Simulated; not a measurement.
# Be2Cl2Ti2, a composed functional: a self-consistent calculation at fixed positions

Program: an electronic-structure code (development build), plane waves with its own PAW datasets. The cell is a known structure type with other elements put in, at an estimated volume. It was generated, and needn't be a real material.

## Input

Lengths are in Å, energies in eV and positions fractional. Keys for the starting density, mixing and convergence are left out.

```yaml
crystal:
  lattice:
    - [3.74350404, 0.0, 0.0]
    - [0.0, 3.32327474, 0.0]
    - [0.0, 0.0, 7.95469945]
  atoms:
    - { symbol: Be, position: [0.75, 0.75, 0.9446] }
    - { symbol: Be, position: [0.25, 0.25, 0.0554] }
    - { symbol: Cl, position: [0.25, 0.25, 0.66804] }
    - { symbol: Cl, position: [0.75, 0.75, 0.33196] }
    - { symbol: Ti, position: [0.25, 0.75, 0.88068], spin: 1.0 }
    - { symbol: Ti, position: [0.75, 0.25, 0.11932], spin: -1.0 }
kpoints:
  mp_grid: { grid: [5, 5, 3], shift: [0, 0, 0] }
magnetization:
  spin_polarized: true
scf:
  occupations: { method: fermi_dirac, width: 0.033 }
hamiltonian:
  pseudopotentials: { kind: paw }
  xc:
    exchange: pbe
    correlation: pbe
    exx: { coeff: 0.288, omega: 0.19 }
basis:
  ecutwfc: 420
```

## Result

- Free energy: -7341.3226 eV per cell, -1223.5538 eV per atom (its zero depends on the PAW datasets)
- Energy extrapolated to zero smearing: -7341.3208 eV per cell
- Valence electrons: 42
- k-points at the start of the run: 18
- Spin: collinear
- Total spin moment of the cell: about 0.1 μB

Electrons near each atom are the smooth valence density's integral over a sphere (radii in Å: Be 1.31, Cl 1.28, Ti 1.40). The spheres may overlap, only waves up to 11 Å⁻¹ are summed, and the values aren't ionic charges. The spin moments are the program's own, from other spheres that don't overlap.

| Atom | Electrons | Spin moment, μB |
|---|---|---|
| Be 1 | 3.06 | 0.03 |
| Be 2 | 3.06 | -0.01 |
| Cl 3 | 6.29 | -0.01 |
| Cl 4 | 6.29 | 0.01 |
| Ti 5 | 11.53 | 0.33 |
| Ti 6 | 11.53 | -0.31 |

Long-wave Fourier components of the smooth valence density, as its integral over the cell times exp(-iG·r), in electrons:

| h k l | d, Å | Re | Im |
|---|---|---|---|
| 0 0 1 | 7.955 | 13.1 | 0.00 |
| 0 0 2 | 3.977 | -1.61 | 0.00 |
| 1 0 1 | 3.387 | 17.3 | 0.00 |
| 1 0 -1 | 3.387 | -17.3 | 0.00 |
| 0 1 1 | 3.066 | -4.06 | 0.00 |
| 0 1 -1 | 3.066 | 4.06 | 0.00 |
| 1 0 2 | 2.726 | 7.69 | 0.00 |
| 1 0 -2 | 2.726 | -7.69 | 0.00 |
| 0 0 3 | 2.652 | -1.68 | 0.00 |
| 0 1 2 | 2.550 | -17.7 | 0.00 |
| 0 1 -2 | 2.550 | 17.7 | 0.00 |
| 1 1 0 | 2.485 | 6.63 | 0.00 |
| 1 -1 0 | 2.485 | -6.63 | 0.00 |
| 1 1 1 | 2.372 | 10.3 | 0.00 |

This state isn't known to be the ground state.
